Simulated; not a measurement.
# NiMn, PBEsol: a self-consistent calculation at fixed positions

Program: an electronic-structure code (development build), plane waves with its own PAW datasets. The cell is a known structure type with other elements put in, at an estimated volume. It was generated, and needn't be a real material.

## Input

Lengths are in Å, energies in eV and positions fractional. Keys for the starting density, mixing and convergence are left out.

```yaml
crystal:
  lattice:
    - [2.889479, 0.0, 0.0]
    - [0.0, 2.889479, 0.0]
    - [0.0, 0.0, 2.889479]
  atoms:
    - { symbol: Ni, position: [0.0, 0.0, 0.0], spin: 1.46, spin_axis: [0.0, 0.0, 1.0] }
    - { symbol: Mn, position: [0.5, 0.5, 0.5], spin: 3.29, spin_axis: [0.57662, 0.0, 0.81701] }
kpoints:
  mp_grid: { grid: [6, 6, 6], shift: [0.5, 0.5, 0.5] }
magnetization:
  noncollinear: true
  spin_orbit: false
scf:
  occupations: { method: methfessel_paxton, width: 0.0603 }
hamiltonian:
  pseudopotentials: { kind: paw }
  xc: pbesol
basis:
  ecutwfc: 420
```

## Result

The moments were held by a constraint that the input above leaves out: spin_locking {"lock_directions": true}.

- Free energy: -9673.5280 eV per cell, -4836.7640 eV per atom (its zero depends on the PAW datasets)
- Energy extrapolated to zero smearing: -9673.5273 eV per cell
- Valence electrons: 33
- k-points at the start of the run: 10
- Spin: spinor wavefunctions
- Total spin moment of the cell: about (2.1, 0.0, 3.6) μB

Electrons near each atom are the smooth valence density's integral over a sphere (radii in Å: Ni 1.38, Mn 1.40). The spheres may overlap, only waves up to 11 Å⁻¹ are summed, and the values aren't ionic charges. The spin moments are the program's own, under a smooth weight round each atom that overlaps its neighbours', so an atom can show some of a neighbour's spin and they needn't add up to the total.

| Atom | Electrons | Spin moment (x, y, z), μB |
|---|---|---|
| Ni 1 | 17.81 | 0.07, 0.00, 0.82 |
| Mn 2 | 14.54 | 1.88, 0.00, 2.66 |

Long-wave Fourier components of the smooth valence density, as its integral over the cell times exp(-iG·r), in electrons:

| h k l | d, Å | Re | Im |
|---|---|---|---|
| 0 0 1 | 2.889 | 3.22 | 0.00 |
| 0 1 0 | 2.889 | 3.22 | 0.00 |
| 1 0 0 | 2.889 | 3.22 | 0.00 |
| 0 1 1 | 2.043 | 18.2 | 0.00 |
| 0 1 -1 | 2.043 | 18.2 | 0.00 |
| 1 0 1 | 2.043 | 18.2 | 0.00 |
| 1 0 -1 | 2.043 | 18.2 | 0.00 |
| 1 1 0 | 2.043 | 18.2 | 0.00 |
| 1 -1 0 | 2.043 | 18.2 | 0.00 |
| 1 1 1 | 1.668 | 2.70 | 0.00 |
| 1 1 -1 | 1.668 | 2.70 | 0.00 |
| 1 -1 1 | 1.668 | 2.70 | 0.00 |
| 1 -1 -1 | 1.668 | 2.70 | 0.00 |
| 0 0 2 | 1.445 | 12.3 | 0.00 |
